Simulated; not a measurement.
# HfNiSi, PBE: a self-consistent calculation at fixed positions

Program: an electronic-structure code (development build), plane waves with its own PAW datasets. The cell is a known structure type with other elements put in, at an estimated volume. It was generated, and needn't be a real material.

## Input

Lengths are in Å, energies in eV and positions fractional. Keys for the starting density, mixing and convergence are left out.

```yaml
crystal:
  lattice:
    - [0.0, 2.854224, 2.854224]
    - [2.854224, 0.0, 2.854224]
    - [2.854224, 2.854224, 0.0]
  atoms:
    - { symbol: Hf, position: [0.0, 0.0, 0.0] }
    - { symbol: Ni, position: [0.5, 0.5, 0.5] }
    - { symbol: Si, position: [0.25, 0.25, 0.25] }
kpoints:
  mp_grid: { grid: [6, 6, 6], shift: [0.0, 0.0, 0.0] }
magnetization:
  spin_polarized: false
scf:
  occupations: { method: fermi_dirac }
  lower_state_search: "off"
hamiltonian:
  pseudopotentials: { kind: paw }
  xc: pbe
basis:
  ecutwfc: 420
```

## Result

- Free energy: -22197.5931 eV per cell, -7399.1977 eV per atom (its zero depends on the PAW datasets)
- Energy extrapolated to zero smearing: -22197.5720 eV per cell
- Valence electrons: 48
- k-points at the start of the run: 16
- Spin: not polarised

Electrons near each atom are the smooth valence density's integral over a sphere (radii in Å: Hf 1.40, Ni 1.38, Si 1.40). The spheres may overlap, only waves up to 11 Å⁻¹ are summed, and the values aren't ionic charges.

| Atom | Electrons |
|---|---|
| Hf 1 | 24.16 |
| Ni 2 | 17.86 |
| Si 3 | 4.14 |

Long-wave Fourier components of the smooth valence density, as the integral over the cell of the density times exp(-iG·r), in electrons:

| h k l | d, Å | Re | Im |
|---|---|---|---|
| 1 1 1 | 3.296 | 4.19 | 1.42 |
| 0 0 1 | 3.296 | 4.19 | -1.42 |
| 0 1 0 | 3.296 | 4.19 | -1.42 |
| 1 0 0 | 3.296 | 4.19 | -1.42 |
| 0 1 1 | 2.854 | 29.1 | 0.00 |
| 1 0 1 | 2.854 | 29.1 | 0.00 |
| 1 1 0 | 2.854 | 29.1 | 0.00 |
| 0 1 -1 | 2.018 | 22.8 | 0.00 |
| 1 0 -1 | 2.018 | 22.8 | 0.00 |
| 1 1 2 | 2.018 | 22.8 | 0.00 |
| 1 2 1 | 2.018 | 22.8 | 0.00 |
| 1 -1 0 | 2.018 | 22.8 | 0.00 |
| 2 1 1 | 2.018 | 22.8 | 0.00 |
| 0 2 1 | 1.721 | 0.88 | -0.20 |

This state isn't known to be the ground state. Spin polarisation was switched off, and a magnetic state may lie much lower.
